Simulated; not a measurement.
# Hg6Sc2, a composed functional: a self-consistent calculation at fixed positions

Program: an electronic-structure code (development build), plane waves with its own PAW datasets. The cell matches entry 1522353 of the Crystallography Open Database, at 1.015 times its volume per atom.

## Input

Lengths are in Å, energies in eV and positions fractional. Keys for the starting density, mixing and convergence are left out.

```yaml
crystal:
  lattice:
    - [6.400401, 0.0, 0.0]
    - [-3.200201, 5.542914, 0.0]
    - [0.0, 0.0, 4.785478]
  atoms:
    - { symbol: Hg, position: [0.833, 0.666, 0.25] }
    - { symbol: Hg, position: [0.167, 0.833, 0.75] }
    - { symbol: Hg, position: [0.334, 0.167, 0.25] }
    - { symbol: Hg, position: [0.167, 0.334, 0.75] }
    - { symbol: Hg, position: [0.833, 0.167, 0.25] }
    - { symbol: Hg, position: [0.666, 0.833, 0.75] }
    - { symbol: Sc, position: [0.3333, 0.6667, 0.25] }
    - { symbol: Sc, position: [0.6666, 0.3333, 0.75] }
kpoints:
  mp_grid: { grid: [3, 3, 4], shift: [0.0, 0.0, 0.5] }
magnetization:
  spin_polarized: false
scf:
  occupations: { method: gaussian, width: 0.1707 }
  lower_state_search: "off"
hamiltonian:
  pseudopotentials: { kind: paw }
  xc: { exchange: r2scan, correlation: pbesol }
basis:
  ecutwfc: 500
```

## Result

- Free energy: -87342.4748 eV per cell, -10917.8094 eV per atom (its zero depends on the PAW datasets)
- Energy extrapolated to zero smearing: -87342.4585 eV per cell
- Valence electrons: 142
- k-points at the start of the run: 8
- Spin: not polarised

Electrons near each atom are the smooth valence density's integral over a sphere (radii in Å: Hg 1.40, Sc 1.40). The spheres may overlap, only waves up to 11 Å⁻¹ are summed, and the values aren't ionic charges.

| Atom | Electrons |
|---|---|
| Hg 1 | 18.68 |
| Hg 2 | 18.68 |
| Hg 3 | 18.68 |
| Hg 4 | 18.68 |
| Hg 5 | 18.68 |
| Hg 6 | 18.68 |
| Sc 7 | 9.38 |
| Sc 8 | 9.38 |

Long-wave Fourier components of the smooth valence density, as its integral over the cell times exp(-iG·r), in electrons:

| h k l | d, Å | Re | Im |
|---|---|---|---|
| 0 1 0 | 5.543 | 7.94 | 0.00 |
| 1 0 0 | 5.543 | 7.94 | 0.00 |
| 1 -1 0 | 5.543 | 7.94 | 0.00 |
| 0 1 1 | 3.622 | -12.5 | 0.00 |
| 0 1 -1 | 3.622 | 12.5 | 0.00 |
| 1 0 1 | 3.622 | 12.5 | 0.00 |
| 1 0 -1 | 3.622 | -12.5 | 0.00 |
| 1 -1 1 | 3.622 | -12.5 | 0.00 |
| 1 -1 -1 | 3.622 | 12.5 | 0.00 |
| 1 1 0 | 3.200 | -13.3 | 0.00 |
| 1 -2 0 | 3.200 | -13.3 | 0.00 |
| 2 -1 0 | 3.200 | -13.3 | 0.01 |
| 0 2 0 | 2.772 | -40.8 | 0.00 |
| 2 0 0 | 2.772 | -40.8 | 0.00 |

This state isn't known to be the ground state.
